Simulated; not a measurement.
# Ag4Se8Al4, a composed functional: a self-consistent calculation at fixed positions

Program: an electronic-structure code (development build), plane waves with its own PAW datasets. The cell is a slab in vacuum. It was generated, and needn't be a real material.

## Input

Lengths are in Å, energies in eV and positions fractional. Keys for the starting density, mixing and convergence are left out.

```yaml
crystal:
  lattice:
    - [5.752941, 0.0, 0.0]
    - [3.118865, 6.215993, 0.0]
    - [0.0, 0.0, 26.19881846]
  atoms:
    - { symbol: Ag, position: [0.138286, 0.742412, 0.39646044] }
    - { symbol: Ag, position: [0.374699, 0.299538, 0.58689623] }
    - { symbol: Ag, position: [0.4904, 0.169351, 0.45283635] }
    - { symbol: Ag, position: [0.705037, 0.655549, 0.64301999] }
    - { symbol: Se, position: [0.578925, 0.481989, 0.41939287] }
    - { symbol: Se, position: [0.77253, 0.002101, 0.61639989] }
    - { symbol: Se, position: [0.198795, 0.119689, 0.37652227] }
    - { symbol: Se, position: [0.460594, 0.648804, 0.56421211] }
    - { symbol: Se, position: [0.872955, 0.731998, 0.3399846] }
    - { symbol: Se, position: [0.076455, 0.2783, 0.52538819] }
    - { symbol: Se, position: [0.802934, 0.916079, 0.49171332] }
    - { symbol: Se, position: [0.070499, 0.396623, 0.67555789] }
    - { symbol: Al, position: [0.721213, 0.592699, 0.49976284] }
    - { symbol: Al, position: [0.480528, 0.004221, 0.32444211] }
    - { symbol: Al, position: [0.861148, 0.419066, 0.3485684] }
    - { symbol: Al, position: [0.07318, 0.923442, 0.54722515] }
kpoints:
  mp_grid: { grid: [4, 3, 1], shift: [0.0, 0.0, 0.0] }
magnetization:
  spin_polarized: false
scf:
  occupations: { method: fermi_dirac, width: 0.0571 }
  lower_state_search: "off"
hamiltonian:
  pseudopotentials: { kind: paw }
  xc: { exchange: { rpw86: 0.85, pbe: 0.15 }, correlation: lyp }
efield:
  axis: 3
  dipole_correction: true
basis:
  ecutwfc: 420
```

## Result

- Free energy: -76674.0884 eV per cell, -4792.1305 eV per atom (its zero depends on the PAW datasets)
- Energy extrapolated to zero smearing: -76674.0295 eV per cell
- Valence electrons: 216
- k-points at the start of the run: 7
- Spin: not polarised

Electrons near each atom are the smooth valence density's integral over a sphere (radii in Å: Ag 1.40, Se 1.40, Al 1.40). The spheres may overlap, only waves up to 11 Å⁻¹ are summed, and the values aren't ionic charges.

| Atom | Electrons |
|---|---|
| Ag 1 | 18.37 |
| Ag 2 | 18.17 |
| Ag 3 | 18.37 |
| Ag 4 | 18.20 |
| Se 5 | 15.28 |
| Se 6 | 15.06 |
| Se 7 | 15.44 |
| Se 8 | 15.41 |
| Se 9 | 15.64 |
| Se 10 | 15.25 |
| Se 11 | 15.65 |
| Se 12 | 14.93 |
| Al 13 | 2.46 |
| Al 14 | 2.63 |
| Al 15 | 2.41 |
| Al 16 | 2.62 |

Long-wave Fourier components of the smooth valence density, as its integral over the cell times exp(-iG·r), in electrons:

| h k l | d, Å | Re | Im |
|---|---|---|---|
| 0 0 1 | 26.199 | -169 | 4.03 |
| 0 0 2 | 13.099 | 62.5 | -2.75 |
| 0 0 3 | 8.733 | 28.2 | -2.86 |
| 0 0 4 | 6.550 | -56.5 | 6.18 |
| 0 1 0 | 6.216 | -8.03 | -0.56 |
| 0 1 1 | 6.048 | 14.1 | -10.5 |
| 0 1 -1 | 6.048 | -11.2 | 21.4 |
| 0 1 2 | 5.616 | -1.84 | 0.19 |
| 0 1 -2 | 5.616 | 24.1 | -32.8 |
| 1 1 0 | 5.297 | -31.6 | 19.4 |
| 0 0 5 | 5.240 | 32.6 | -2.43 |
| 1 1 1 | 5.192 | 23.0 | -34.0 |
| 1 1 -1 | 5.192 | 9.47 | -3.77 |
| 1 0 0 | 5.142 | -1.39 | 7.17 |

This state isn't known to be the ground state.
